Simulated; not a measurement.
# Nd6Nb2Pb2, a composed functional: a self-consistent calculation at fixed positions

Program: an electronic-structure code (development build), plane waves with its own PAW datasets. The cell is disordered. It was generated, and needn't be a real material.

## Input

Lengths are in Å, energies in eV and positions fractional. Keys for the starting density, mixing and convergence are left out.

```yaml
crystal:
  lattice:
    - [7.626049, 1.911193, 0.469639]
    - [-0.606995, 6.642144, 0.700898]
    - [-0.254168, -1.066843, 6.330341]
  atoms:
    - { symbol: Nd, position: [0.459904, 0.992022, 0.301703] }
    - { symbol: Nd, position: [0.936955, 0.542213, 0.77414] }
    - { symbol: Nd, position: [0.827389, 0.649356, 0.279536] }
    - { symbol: Nd, position: [0.718088, 0.227246, 0.010027] }
    - { symbol: Nd, position: [0.097066, 0.916455, 0.033414] }
    - { symbol: Nd, position: [0.351662, 0.499641, 0.211219] }
    - { symbol: Nb, position: [0.397334, 0.063711, 0.790443] }
    - { symbol: Nb, position: [0.084825, 0.244584, 0.405455] }
    - { symbol: Pb, position: [0.544662, 0.634824, 0.651828] }
    - { symbol: Pb, position: [0.186624, 0.795828, 0.568657] }
kpoints:
  mp_grid: { grid: [3, 3, 3], shift: [0.0, 0.5, 0.5] }
magnetization:
  spin_polarized: false
scf:
  occupations: { method: fermi_dirac, width: 0.0261 }
  lower_state_search: "off"
hamiltonian:
  pseudopotentials: { kind: paw }
  xc: { exchange: { slater: 0.36, rpw86: 0.64 }, correlation: lyp }
basis:
  ecutwfc: 420
```

## Result

- Free energy: -76248.8890 eV per cell, -7624.8889 eV per atom (its zero depends on the PAW datasets)
- Energy extrapolated to zero smearing: -76248.7603 eV per cell
- Valence electrons: 138
- k-points at the start of the run: 14
- Spin: not polarised

Electrons near each atom are the smooth valence density's integral over a sphere (radii in Å: Nd 1.40, Nb 1.40, Pb 1.40). The spheres may overlap, only waves up to 11 Å⁻¹ are summed, and the values aren't ionic charges.

| Atom | Electrons |
|---|---|
| Nd 1 | 11.65 |
| Nd 2 | 11.64 |
| Nd 3 | 11.60 |
| Nd 4 | 11.59 |
| Nd 5 | 11.67 |
| Nd 6 | 11.59 |
| Nb 7 | 11.15 |
| Nb 8 | 11.13 |
| Pb 9 | 12.16 |
| Pb 10 | 12.28 |

Long-wave Fourier components of the smooth valence density, as its integral over the cell times exp(-iG·r), in electrons:

| h k l | d, Å | Re | Im |
|---|---|---|---|
| 1 0 0 | 7.775 | -0.99 | -13.5 |
| 0 1 0 | 6.611 | -0.26 | 12.4 |
| 0 0 1 | 6.413 | -2.73 | -5.91 |
| 1 1 0 | 5.482 | -3.46 | -15.7 |
| 1 0 -1 | 4.974 | 2.78 | 13.2 |
| 1 0 1 | 4.921 | 0.11 | 10.9 |
| 0 1 -1 | 4.737 | 13.8 | -11.6 |
| 1 -1 0 | 4.684 | -11.9 | -19.8 |
| 0 1 1 | 4.481 | 0.76 | -13.7 |
| 1 1 -1 | 4.282 | 2.92 | 13.4 |
| 1 1 1 | 4.061 | 20.1 | 16.8 |
| 2 0 0 | 3.888 | 9.24 | 3.07 |
| 1 -1 1 | 3.843 | 4.97 | -21.4 |
| 1 -1 -1 | 3.725 | -15.8 | 0.07 |

This state isn't known to be the ground state.
